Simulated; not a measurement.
# Sn2Zr2F12, r2SCAN: a self-consistent calculation at fixed positions

Program: an electronic-structure code (development build), plane waves with its own PAW datasets. The cell is strained, with displaced atoms. It was generated, and needn't be a real material.

## Input

Lengths are in Å, energies in eV and positions fractional. Keys for the starting density, mixing and convergence are left out.

```yaml
crystal:
  lattice:
    - [6.476538, -0.0001, -0.000996]
    - [-7.9e-05, 5.14181, -0.000285]
    - [-2.813076, -0.000303, 6.245925]
  atoms:
    - { symbol: Sn, position: [0.748402, 0.023224, 0.236757] }
    - { symbol: Sn, position: [0.247635, 0.964433, 0.749493] }
    - { symbol: Zr, position: [0.727354, 0.491463, 0.73173] }
    - { symbol: Zr, position: [0.251193, 0.529817, 0.240509] }
    - { symbol: F, position: [0.668148, 0.222052, 0.899637] }
    - { symbol: F, position: [0.82484, 0.19496, 0.577377] }
    - { symbol: F, position: [0.331296, 0.772719, 0.105968] }
    - { symbol: F, position: [0.172842, 0.795498, 0.416908] }
    - { symbol: F, position: [0.910929, 0.674765, 0.037527] }
    - { symbol: F, position: [0.583399, 0.68314, 0.459367] }
    - { symbol: F, position: [0.089946, 0.31653, 0.977208] }
    - { symbol: F, position: [0.437019, 0.318564, 0.540634] }
    - { symbol: F, position: [0.503649, 0.684819, 0.819217] }
    - { symbol: F, position: [0.980114, 0.686093, 0.694643] }
    - { symbol: F, position: [0.504692, 0.321001, 0.203087] }
    - { symbol: F, position: [0.004655, 0.313983, 0.310254] }
kpoints:
  mp_grid: { grid: [3, 4, 3], shift: [0.0, 0.0, 0.0] }
magnetization:
  spin_polarized: false
scf:
  occupations: { method: fermi_dirac }
  lower_state_search: "off"
hamiltonian:
  pseudopotentials: { kind: paw }
  xc: r2scan
basis:
  ecutwfc: 500
```

## Result

- Free energy: -30202.8083 eV per cell, -1887.6755 eV per atom (its zero depends on the PAW datasets)
- Energy extrapolated to zero smearing: -30202.8083 eV per cell
- Valence electrons: 136
- k-points at the start of the run: 19
- Spin: not polarised

Electrons near each atom are the smooth valence density's integral over a sphere (radii in Å: Sn 1.40, Zr 1.40, F 0.96). The spheres may overlap, only waves up to 11 Å⁻¹ are summed, and the values aren't ionic charges.

| Atom | Electrons |
|---|---|
| Sn 1 | 12.03 |
| Sn 2 | 12.03 |
| Zr 3 | 10.59 |
| Zr 4 | 10.87 |
| F 5 | 6.81 |
| F 6 | 6.76 |
| F 7 | 6.90 |
| F 8 | 6.79 |
| F 9 | 6.79 |
| F 10 | 6.84 |
| F 11 | 6.79 |
| F 12 | 6.82 |
| F 13 | 6.81 |
| F 14 | 6.80 |
| F 15 | 6.80 |
| F 16 | 6.78 |

Long-wave Fourier components of the smooth valence density, as its integral over the cell times exp(-iG·r), in electrons:

| h k l | d, Å | Re | Im |
|---|---|---|---|
| 0 0 1 | 6.245 | -0.43 | -1.31 |
| 1 0 0 | 5.905 | -2.37 | 1.73 |
| 1 0 -1 | 5.587 | 8.66 | -0.28 |
| 0 1 0 | 5.142 | -11.1 | 1.99 |
| 0 1 -1 | 3.970 | 3.70 | -0.08 |
| 0 1 1 | 3.969 | -5.63 | 1.20 |
| 1 -1 0 | 3.878 | -11.9 | -0.45 |
| 1 1 0 | 3.878 | 16.5 | 0.13 |
| 1 1 -1 | 3.783 | -36.2 | 0.78 |
| 1 -1 -1 | 3.783 | -37.5 | 0.97 |
| 1 0 1 | 3.613 | -2.40 | -2.23 |
| 1 0 -2 | 3.397 | 0.68 | 1.87 |
| 2 0 -1 | 3.231 | -2.27 | 0.14 |
| 0 0 2 | 3.123 | -15.9 | -2.97 |

This state isn't known to be the ground state.
